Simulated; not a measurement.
# Mn2Cs2C6N6, PBE: a self-consistent calculation at fixed positions

Program: an electronic-structure code (development build), plane waves with its own PAW datasets. The cell matches entry 4314775 of the Crystallography Open Database, at 1.015 times its volume per atom.

## Input

Lengths are in Å, energies in eV and positions fractional. Keys for the starting density, mixing and convergence are left out.

```yaml
crystal:
  lattice:
    - [0.0, 5.329768, 5.329768]
    - [5.329768, 0.0, 5.329768]
    - [5.329768, 5.329768, 0.0]
  atoms:
    - { symbol: Mn, position: [0.0, 0.0, 0.0] }
    - { symbol: Mn, position: [0.5, 0.5, 0.5] }
    - { symbol: Cs, position: [0.25, 0.25, 0.25] }
    - { symbol: Cs, position: [0.75, 0.75, 0.75] }
    - { symbol: C, position: [0.68214, 0.31786, 0.31786] }
    - { symbol: C, position: [0.31786, 0.68214, 0.31786] }
    - { symbol: C, position: [0.31786, 0.68214, 0.68214] }
    - { symbol: C, position: [0.68214, 0.31786, 0.68214] }
    - { symbol: C, position: [0.31786, 0.31786, 0.68214] }
    - { symbol: C, position: [0.68214, 0.68214, 0.31786] }
    - { symbol: "N", position: [0.79359, 0.20641, 0.20641] }
    - { symbol: "N", position: [0.20641, 0.79359, 0.20641] }
    - { symbol: "N", position: [0.20641, 0.79359, 0.79359] }
    - { symbol: "N", position: [0.79359, 0.20641, 0.79359] }
    - { symbol: "N", position: [0.20641, 0.20641, 0.79359] }
    - { symbol: "N", position: [0.79359, 0.79359, 0.20641] }
kpoints:
  mp_grid: { grid: [3, 3, 3], shift: [0.0, 0.0, 0.0] }
magnetization:
  spin_polarized: false
scf:
  occupations: { method: fermi_dirac }
  lower_state_search: "off"
hamiltonian:
  pseudopotentials: { kind: paw }
  xc: pbe
basis:
  ecutwfc: 420
```

## Result

- Free energy: -22949.3669 eV per cell, -1434.3354 eV per atom (its zero depends on the PAW datasets)
- Energy extrapolated to zero smearing: -22949.1946 eV per cell
- Valence electrons: 102
- k-points at the start of the run: 4
- Spin: not polarised

Electrons near each atom are the smooth valence density's integral over a sphere (radii in Å: Mn 1.40, Cs 1.40, C 1.06, N 1.02). The spheres may overlap, only waves up to 11 Å⁻¹ are summed, and the values aren't ionic charges.

| Atom | Electrons |
|---|---|
| Mn 1 | 14.19 |
| Mn 2 | 16.01 |
| Cs 3 | 6.67 |
| Cs 4 | 6.67 |
| C 5 | 4.55 |
| C 6 | 4.55 |
| C 7 | 4.55 |
| C 8 | 4.55 |
| C 9 | 4.55 |
| C 10 | 4.55 |
| N 11 | 5.27 |
| N 12 | 5.27 |
| N 13 | 5.27 |
| N 14 | 5.27 |
| N 15 | 5.27 |
| N 16 | 5.27 |

Long-wave Fourier components of the smooth valence density, as its integral over the cell times exp(-iG·r), in electrons:

| h k l | d, Å | Re | Im |
|---|---|---|---|
| 0 0 1 | 6.154 | -1.36 | 0.00 |
| 0 1 0 | 6.154 | -1.36 | 0.00 |
| 1 0 0 | 6.154 | -1.36 | 0.00 |
| 1 1 1 | 6.154 | -1.36 | 0.00 |
| 0 1 1 | 5.330 | 33.4 | 0.00 |
| 1 0 1 | 5.330 | 33.4 | 0.00 |
| 1 1 0 | 5.330 | 33.4 | 0.00 |
| 0 1 -1 | 3.769 | 24.7 | 0.00 |
| 1 0 -1 | 3.769 | 24.7 | 0.00 |
| 1 1 2 | 3.769 | 24.7 | 0.00 |
| 1 2 1 | 3.769 | 24.7 | 0.00 |
| 1 -1 0 | 3.769 | 24.7 | 0.00 |
| 2 1 1 | 3.769 | 24.7 | 0.00 |
| 0 1 2 | 3.214 | -0.96 | 0.00 |

This state isn't known to be the ground state.
